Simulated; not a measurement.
# Ir6P4Mg, a composed functional: a self-consistent calculation at fixed positions

Program: an electronic-structure code (development build), plane waves with its own PAW datasets. The cell is a known structure type with other elements put in, then strained and with its atoms displaced. It was generated, and needn't be a real material.

## Input

Lengths are in Å, energies in eV and positions fractional. Keys for the starting density, mixing and convergence are left out.

```yaml
crystal:
  lattice:
    - [3.474184, 6.052946, 0.090168]
    - [-3.918593, 6.309525, 0.191196]
    - [-0.050579, 0.081327, 3.561858]
  atoms:
    - { symbol: Ir, position: [0.170576, 0.631797, 0.501098] }
    - { symbol: Ir, position: [0.63469, 0.176913, 0.504238] }
    - { symbol: Ir, position: [0.19399, 0.185391, 0.469063] }
    - { symbol: Ir, position: [0.540581, 0.917669, 0.965899] }
    - { symbol: Ir, position: [0.93874, 0.528308, 0.001697] }
    - { symbol: Ir, position: [0.537436, 0.532503, 0.997485] }
    - { symbol: P, position: [0.334166, 0.338541, 0.987715] }
    - { symbol: Mg, position: [0.992765, 0.999417, 0.989725] }
    - { symbol: P, position: [0.80572, 0.368182, 0.523892] }
    - { symbol: P, position: [0.380409, 0.810581, 0.484195] }
    - { symbol: P, position: [0.796224, 0.832923, 0.48859] }
kpoints:
  mp_grid: { grid: [3, 3, 5], shift: [0.5, 0.5, 0.5] }
magnetization:
  spin_polarized: false
scf:
  occupations: { method: fermi_dirac }
  lower_state_search: "off"
hamiltonian:
  pseudopotentials: { kind: paw }
  xc: { exchange: pbe, correlation: pbe }
basis:
  ecutwfc: 420
```

## Result

- Free energy: -76562.1542 eV per cell, -6960.1958 eV per atom (its zero depends on the PAW datasets)
- Energy extrapolated to zero smearing: -76562.0595 eV per cell
- Valence electrons: 132
- k-points at the start of the run: 23
- Spin: not polarised

Electrons near each atom are the smooth valence density's integral over a sphere (radii in Å: Ir 1.40, P 1.39, Mg 1.40). The spheres may overlap, only waves up to 11 Å⁻¹ are summed, and the values aren't ionic charges.

| Atom | Electrons |
|---|---|
| Ir 1 | 16.17 |
| Ir 2 | 16.31 |
| Ir 3 | 16.10 |
| Ir 4 | 16.26 |
| Ir 5 | 16.11 |
| Ir 6 | 16.17 |
| P 7 | 5.07 |
| Mg 8 | 8.97 |
| P 9 | 5.25 |
| P 10 | 5.09 |
| P 11 | 5.37 |

Long-wave Fourier components of the smooth valence density, as its integral over the cell times exp(-iG·r), in electrons:

| h k l | d, Å | Re | Im |
|---|---|---|---|
| 0 1 0 | 6.534 | -6.29 | -2.18 |
| 1 1 0 | 6.165 | -8.10 | 3.97 |
| 1 0 0 | 6.145 | -5.96 | -1.26 |
| 1 2 0 | 3.702 | -8.11 | 0.20 |
| 1 -1 0 | 3.688 | -9.70 | 1.78 |
| 0 0 1 | 3.558 | 2.80 | 1.30 |
| 2 1 0 | 3.489 | -8.71 | 4.97 |
| 0 2 0 | 3.267 | 14.3 | -18.8 |
| 0 1 1 | 3.187 | -9.77 | 17.7 |
| 1 1 1 | 3.142 | -5.53 | -17.3 |
| 2 2 0 | 3.083 | 13.4 | 19.7 |
| 1 0 1 | 3.080 | -8.08 | 13.3 |
| 1 0 -1 | 3.078 | -2.65 | 18.6 |
| 2 0 0 | 3.072 | 14.1 | -21.7 |

This state isn't known to be the ground state.
